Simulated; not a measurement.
# Os2F6La2, PBE +U: a self-consistent calculation at fixed positions

Program: an electronic-structure code (development build), plane waves with its own PAW datasets. The cell is a known structure type with other elements put in, at an estimated volume. It was generated, and needn't be a real material.

## Input

Lengths are in Å, energies in eV and positions fractional. Keys for the starting density, mixing and convergence are left out.

```yaml
crystal:
  lattice:
    - [8.21821, 0.0, 0.0]
    - [0.0, 4.109105, 0.0]
    - [0.0, 0.0, 4.109105]
  atoms:
    - { symbol: Os, position: [0.25, 0.5, 0.5], spin: 2.0 }
    - { symbol: Os, position: [0.75, 0.5, 0.5], spin: -2.0 }
    - { symbol: F, position: [0.25, 0.5, 0.0], spin: 0.0 }
    - { symbol: F, position: [0.75, 0.5, 0.0], spin: 0.0 }
    - { symbol: F, position: [0.0, 0.5, 0.5], spin: 0.0 }
    - { symbol: F, position: [0.5, 0.5, 0.5], spin: 0.0 }
    - { symbol: F, position: [0.25, 0.0, 0.5], spin: 0.0 }
    - { symbol: F, position: [0.75, 0.0, 0.5], spin: 0.0 }
    - { symbol: La, position: [0.0, 0.0, 0.0], spin: 0.0 }
    - { symbol: La, position: [0.5, 0.0, 0.0], spin: 0.0 }
kpoints:
  mp_grid: { grid: [3, 5, 5], shift: [0.5, 0.5, 0.5] }
magnetization:
  spin_polarized: true
scf:
  occupations: { method: fermi_dirac }
hamiltonian:
  pseudopotentials: { kind: paw }
  xc: pbe
  hubbard:
    projectors: all-electron-ortho-atomic
    sites:
      - { species: Os, l: d, u_eff: 2.95 }
      - { species: F, l: p, u_eff: 0.0 }
    v: [{ species: [Os, F], l: [d, p], v: 0.56, r_cut: 2.465 }]
basis:
  ecutwfc: 420
```

## Result

- Free energy: -40108.1680 eV per cell, -4010.8168 eV per atom (its zero depends on the PAW datasets)
- Energy extrapolated to zero smearing: -40108.0009 eV per cell
- Valence electrons: 96
- k-points at the start of the run: 12
- Spin: collinear
- Total spin moment of the cell: about -0.4 μB

Electrons near each atom are the smooth valence density's integral over a sphere (radii in Å: Os 1.40, F 0.96, La 1.40). The spheres may overlap, only waves up to 11 Å⁻¹ are summed, and the values aren't ionic charges. The spin moments are the program's own, from other spheres that don't overlap.

| Atom | Electrons | Spin moment, μB |
|---|---|---|
| Os 1 | 15.22 | -0.11 |
| Os 2 | 15.22 | -0.11 |
| F 3 | 6.78 | 0.00 |
| F 4 | 6.78 | 0.00 |
| F 5 | 6.78 | 0.00 |
| F 6 | 6.78 | 0.00 |
| F 7 | 6.78 | 0.00 |
| F 8 | 6.78 | 0.00 |
| La 9 | 8.22 | 0.01 |
| La 10 | 8.22 | 0.01 |

Long-wave Fourier components of the smooth valence density, as its integral over the cell times exp(-iG·r), in electrons:

| h k l | d, Å | Re | Im |
|---|---|---|---|
| 0 0 1 | 4.109 | -23.3 | 0.00 |
| 0 1 0 | 4.109 | -23.3 | 0.00 |
| 2 0 0 | 4.109 | -23.3 | 0.00 |
| 0 1 1 | 2.906 | 14.7 | 0.00 |
| 0 1 -1 | 2.906 | 14.7 | 0.00 |
| 2 0 1 | 2.906 | 14.7 | 0.00 |
| 2 0 -1 | 2.906 | 14.7 | 0.00 |
| 2 1 0 | 2.906 | 14.7 | 0.00 |
| 2 -1 0 | 2.906 | 14.7 | 0.00 |
| 2 1 1 | 2.372 | 18.9 | 0.00 |
| 2 1 -1 | 2.372 | 18.9 | 0.00 |
| 2 -1 1 | 2.372 | 18.9 | 0.00 |
| 2 -1 -1 | 2.372 | 18.9 | 0.00 |
| 0 0 2 | 2.055 | 38.5 | 0.00 |

This state isn't known to be the ground state.
